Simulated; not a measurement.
# CsSbF6, HSE06: a self-consistent calculation at fixed positions

Program: an electronic-structure code (development build), plane waves with its own PAW datasets. The cell matches entry 1529843 of the Crystallography Open Database, at 0.994 times its volume per atom.

## Input

Lengths are in Å, energies in eV and positions fractional. Keys for the starting density, mixing and convergence are left out.

```yaml
crystal:
  lattice:
    - [3.944633, 2.277436, 2.748537]
    - [-3.944633, 2.277436, 2.748537]
    - [0.0, -4.554873, 2.748537]
  atoms:
    - { symbol: Cs, position: [0.5, 0.5, 0.5] }
    - { symbol: Sb, position: [0.0, 0.0, 0.0] }
    - { symbol: F, position: [0.1993, 0.2839, 0.9179] }
    - { symbol: F, position: [0.9179, 0.1993, 0.2839] }
    - { symbol: F, position: [0.2839, 0.9179, 0.1993] }
    - { symbol: F, position: [0.8007, 0.7161, 0.0821] }
    - { symbol: F, position: [0.0821, 0.8007, 0.7161] }
    - { symbol: F, position: [0.7161, 0.0821, 0.8007] }
kpoints:
  mp_grid: { grid: [2, 2, 2], shift: [0, 0, 0] }
magnetization:
  spin_polarized: false
scf:
  occupations: { method: fermi_dirac }
hamiltonian:
  pseudopotentials: { kind: paw }
  xc: hse06
basis:
  ecutwfc: 420
```

## Result

The hybrid ran on the mesh above. Its free energy and density were then corrected to a 4×4×4 mesh, by adding the change that a PBE run showed between the two meshes.

- Free energy: -17017.3317 eV per cell, -2127.1665 eV per atom (its zero depends on the PAW datasets)
- Valence electrons: 66
- k-points at the start of the run: 4
- Spin: not polarised

Electrons near each atom are the smooth valence density's integral over a sphere (radii in Å: Cs 1.40, Sb 1.40, F 0.96). The spheres may overlap, only waves up to 11 Å⁻¹ are summed, and the values aren't ionic charges.

| Atom | Electrons |
|---|---|
| Cs 1 | 6.70 |
| Sb 2 | 14.59 |
| F 3 | 6.79 |
| F 4 | 6.79 |
| F 5 | 6.79 |
| F 6 | 6.79 |
| F 7 | 6.79 |
| F 8 | 6.79 |

Long-wave Fourier components of the smooth valence density, as the integral over the cell of the density times exp(-iG·r), in electrons:

| h k l | d, Å | Re | Im |
|---|---|---|---|
| 0 1 0 | 5.261 | 18.5 | 0.00 |
| 0 0 1 | 5.261 | 18.5 | 0.00 |
| 1 0 0 | 5.261 | 18.5 | 0.00 |
| 0 1 -1 | 3.945 | 14.9 | 0.00 |
| 1 0 -1 | 3.945 | 14.9 | 0.00 |
| 1 -1 0 | 3.945 | 14.9 | 0.00 |
| 1 1 0 | 3.530 | 14.1 | 0.00 |
| 0 1 1 | 3.530 | 14.1 | 0.00 |
| 1 0 1 | 3.530 | 14.1 | 0.00 |
| 1 1 -1 | 3.156 | 12.2 | 0.00 |
| 1 -1 1 | 3.156 | 12.2 | 0.00 |
| 1 -1 -1 | 3.156 | 12.2 | 0.00 |
| 1 1 1 | 2.748 | -19.9 | 0.00 |
| 0 2 0 | 2.631 | -2.23 | 0.00 |

This state isn't known to be the ground state.
